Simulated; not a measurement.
# Si2Sc3, r2SCAN: a self-consistent calculation at fixed positions

Program: an electronic-structure code (development build), plane waves with its own PAW datasets. The cell is a known structure type with other elements put in, then strained and with its atoms displaced. It was generated, and needn't be a real material.

## Input

Lengths are in Å, energies in eV and positions fractional. Keys for the starting density, mixing and convergence are left out.

```yaml
crystal:
  lattice:
    - [4.5597, 0.073671, 0.054638]
    - [0.073671, 4.592553, -0.054742]
    - [0.054638, -0.054742, 4.492497]
  atoms:
    - { symbol: Si, position: [0.99962, 0.971567, 0.027064] }
    - { symbol: Si, position: [0.513316, 0.529279, 0.520866] }
    - { symbol: Sc, position: [0.007514, 0.466334, 0.475989] }
    - { symbol: Sc, position: [0.523955, 0.011238, 0.50503] }
    - { symbol: Sc, position: [0.525962, 0.523983, 0.015802] }
kpoints:
  mp_grid: { grid: [4, 4, 4], shift: [0.0, 0.0, 0.0] }
magnetization:
  spin_polarized: false
scf:
  occupations: { method: fermi_dirac }
  lower_state_search: "off"
hamiltonian:
  pseudopotentials: { kind: paw }
  xc: r2scan
basis:
  ecutwfc: 500
```

## Result

- Free energy: -7699.1487 eV per cell, -1539.8297 eV per atom (its zero depends on the PAW datasets)
- Energy extrapolated to zero smearing: -7699.1228 eV per cell
- Valence electrons: 41
- k-points at the start of the run: 36
- Spin: not polarised

Electrons near each atom are the smooth valence density's integral over a sphere (radii in Å: Si 1.40, Sc 1.40). The spheres may overlap, only waves up to 11 Å⁻¹ are summed, and the values aren't ionic charges.

| Atom | Electrons |
|---|---|
| Si 1 | 3.05 |
| Si 2 | 4.62 |
| Sc 3 | 9.88 |
| Sc 4 | 9.89 |
| Sc 5 | 9.97 |

Long-wave Fourier components of the smooth valence density, as its integral over the cell times exp(-iG·r), in electrons:

| h k l | d, Å | Re | Im |
|---|---|---|---|
| 0 1 0 | 4.590 | -8.32 | -0.20 |
| 1 0 0 | 4.557 | -8.36 | 2.47 |
| 0 0 1 | 4.490 | -8.45 | -1.91 |
| 1 1 0 | 3.288 | -3.93 | -1.90 |
| 0 1 -1 | 3.250 | -3.90 | 1.42 |
| 1 0 1 | 3.239 | -3.71 | -0.73 |
| 1 -1 0 | 3.182 | -3.61 | 2.05 |
| 0 1 1 | 3.171 | -4.14 | 4.24 |
| 1 0 -1 | 3.160 | -3.79 | 1.20 |
| 1 1 1 | 2.653 | 16.0 | -1.65 |
| 1 1 -1 | 2.653 | 16.6 | -1.85 |
| 1 -1 1 | 2.640 | 16.6 | -2.04 |
| 1 -1 -1 | 2.555 | 15.8 | -2.08 |
| 0 2 0 | 2.295 | 14.3 | -0.16 |

This state isn't known to be the ground state.
